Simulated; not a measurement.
# CdN2Zr2, PBE: a self-consistent calculation at fixed positions

Program: an electronic-structure code (development build), plane waves with its own PAW datasets. The cell is a known structure type with other elements put in, then strained and with its atoms displaced. It was generated, and needn't be a real material.

## Input

Lengths are in Å, energies in eV and positions fractional. Keys for the starting density, mixing and convergence are left out.

```yaml
crystal:
  lattice:
    - [3.828699, 3.825959, -0.000225]
    - [3.827368, -3.824629, 4.7e-05]
    - [8.6e-05, 0.000131, -3.694966]
  atoms:
    - { symbol: Cd, position: [0.003403, 0.003043, 0.993453] }
    - { symbol: "N", position: [0.244963, 0.741838, 0.940322] }
    - { symbol: "N", position: [0.765756, 0.271109, 0.983041] }
    - { symbol: Zr, position: [0.205609, 0.231169, 0.466265] }
    - { symbol: Zr, position: [0.752169, 0.762185, 0.507301] }
kpoints:
  mp_grid: { grid: [4, 4, 5], shift: [0.0, 0.0, 0.5] }
magnetization:
  spin_polarized: false
scf:
  occupations: { method: fermi_dirac }
  lower_state_search: "off"
hamiltonian:
  pseudopotentials: { kind: paw }
  xc: pbe
basis:
  ecutwfc: 420
```

## Result

- Free energy: -17379.2522 eV per cell, -3475.8504 eV per atom (its zero depends on the PAW datasets)
- Energy extrapolated to zero smearing: -17379.1719 eV per cell
- Valence electrons: 54
- k-points at the start of the run: 42
- Spin: not polarised

Electrons near each atom are the smooth valence density's integral over a sphere (radii in Å: Cd 1.40, N 1.02, Zr 1.40). The spheres may overlap, only waves up to 11 Å⁻¹ are summed, and the values aren't ionic charges.

| Atom | Electrons |
|---|---|
| Cd 1 | 19.92 |
| N 2 | 4.50 |
| N 3 | 4.50 |
| Zr 4 | 9.96 |
| Zr 5 | 9.80 |

Long-wave Fourier components of the smooth valence density, as its integral over the cell times exp(-iG·r), in electrons:

| h k l | d, Å | Re | Im |
|---|---|---|---|
| 1 0 0 | 5.413 | 20.7 | -0.03 |
| 0 1 0 | 5.411 | 18.4 | -0.26 |
| 1 1 0 | 3.828 | 9.11 | -3.44 |
| 1 -1 0 | 3.825 | 22.0 | 1.57 |
| 0 0 1 | 3.695 | 8.52 | 1.31 |
| 1 0 1 | 3.052 | 11.5 | -0.17 |
| 1 0 -1 | 3.052 | 12.7 | -0.69 |
| 0 1 -1 | 3.051 | 14.0 | -0.89 |
| 0 1 1 | 3.051 | 9.23 | -0.31 |
| 2 0 0 | 2.706 | -3.21 | -2.76 |
| 0 2 0 | 2.705 | -3.72 | -0.42 |
| 1 1 1 | 2.659 | 26.7 | 3.11 |
| 1 1 -1 | 2.659 | 27.6 | -2.06 |
| 1 -1 1 | 2.658 | -3.27 | -2.93 |

This state isn't known to be the ground state.
